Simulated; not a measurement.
# W2, PBE +U with spin-orbit coupling: a self-consistent calculation at fixed positions

Program: an electronic-structure code (development build), plane waves with its own PAW datasets. The cell matches entry 9006518 of the Crystallography Open Database, at 0.970 times its volume per atom.

## Input

Lengths are in Å, energies in eV and positions fractional. Keys for the starting density, mixing and convergence are left out.

```yaml
crystal:
  lattice:
    - [0.0, 3.16916552, 0.0]
    - [1.58458276, -1.58458276, 1.58458276]
    - [-3.16916552, 0.0, 3.16916552]
  atoms:
    - { symbol: W, position: [0.0, 0.0, 0.0], spin: 1, spin_axis: [-0.70711, 0.0, 0.70711] }
    - { symbol: W, position: [0.5, 0.0, 0.5], spin: 1, spin_axis: [-0.70711, 0.0, 0.70711] }
kpoints:
  mp_grid: { grid: [7, 8, 4], shift: [0.5, 0.0, 0.5] }
magnetization:
  noncollinear: true
  spin_orbit: true
scf:
  occupations: { method: fermi_dirac, width: 0.0126 }
hamiltonian:
  pseudopotentials: { kind: paw_fr }
  xc: pbe
  hubbard:
    projectors: all-electron-ortho-atomic
    sites: [{ species: W, l: d, u_eff: 2.39 }]
basis:
  ecutwfc: 420
```

## Result

- Free energy: -20813.2039 eV per cell, -10406.6019 eV per atom (its zero depends on the PAW datasets)
- Energy extrapolated to zero smearing: -20813.2035 eV per cell
- Valence electrons: 28
- k-points at the start of the run: 58
- Spin: spinor wavefunctions, with every site's spin moment under 0.01 μB

Electrons near each atom are the smooth valence density's integral over a sphere (radii in Å: W 1.40). The spheres may overlap, only waves up to 11 Å⁻¹ are summed, and the values aren't ionic charges.

| Atom | Electrons |
|---|---|
| W 1 | 12.67 |
| W 2 | 12.67 |

Eigenvalues of the Hubbard occupation matrices (spin and orbital together):

- W 1 5d: 0.38 0.38 0.38 0.38 0.48 0.48 0.63 0.63 0.63 0.63
- W 2 5d: 0.38 0.38 0.38 0.38 0.48 0.48 0.63 0.63 0.63 0.63

Long-wave Fourier components of the smooth valence density, as its integral over the cell times exp(-iG·r), in electrons:

| h k l | d, Å | Re | Im |
|---|---|---|---|
| 0 0 2 | 2.241 | 9.58 | 0.00 |
| 0 1 0 | 2.241 | 9.59 | 0.00 |
| 1 0 1 | 2.241 | 9.60 | 0.00 |
| 1 0 -1 | 2.241 | 9.60 | 0.00 |
| 1 -1 1 | 2.241 | 9.58 | 0.00 |
| 1 -1 -1 | 2.241 | 9.58 | 0.00 |
| 0 1 2 | 1.585 | 4.24 | 0.00 |
| 0 1 -2 | 1.585 | 4.24 | 0.00 |
| 2 -1 0 | 1.585 | 4.24 | 0.00 |
| 1 0 3 | 1.294 | 2.04 | 0.00 |
| 1 0 -3 | 1.294 | 2.04 | 0.00 |
| 1 1 1 | 1.294 | 2.03 | 0.00 |
| 1 1 -1 | 1.294 | 2.03 | 0.00 |
| 1 -2 1 | 1.294 | 2.04 | 0.00 |

This state isn't known to be the ground state.
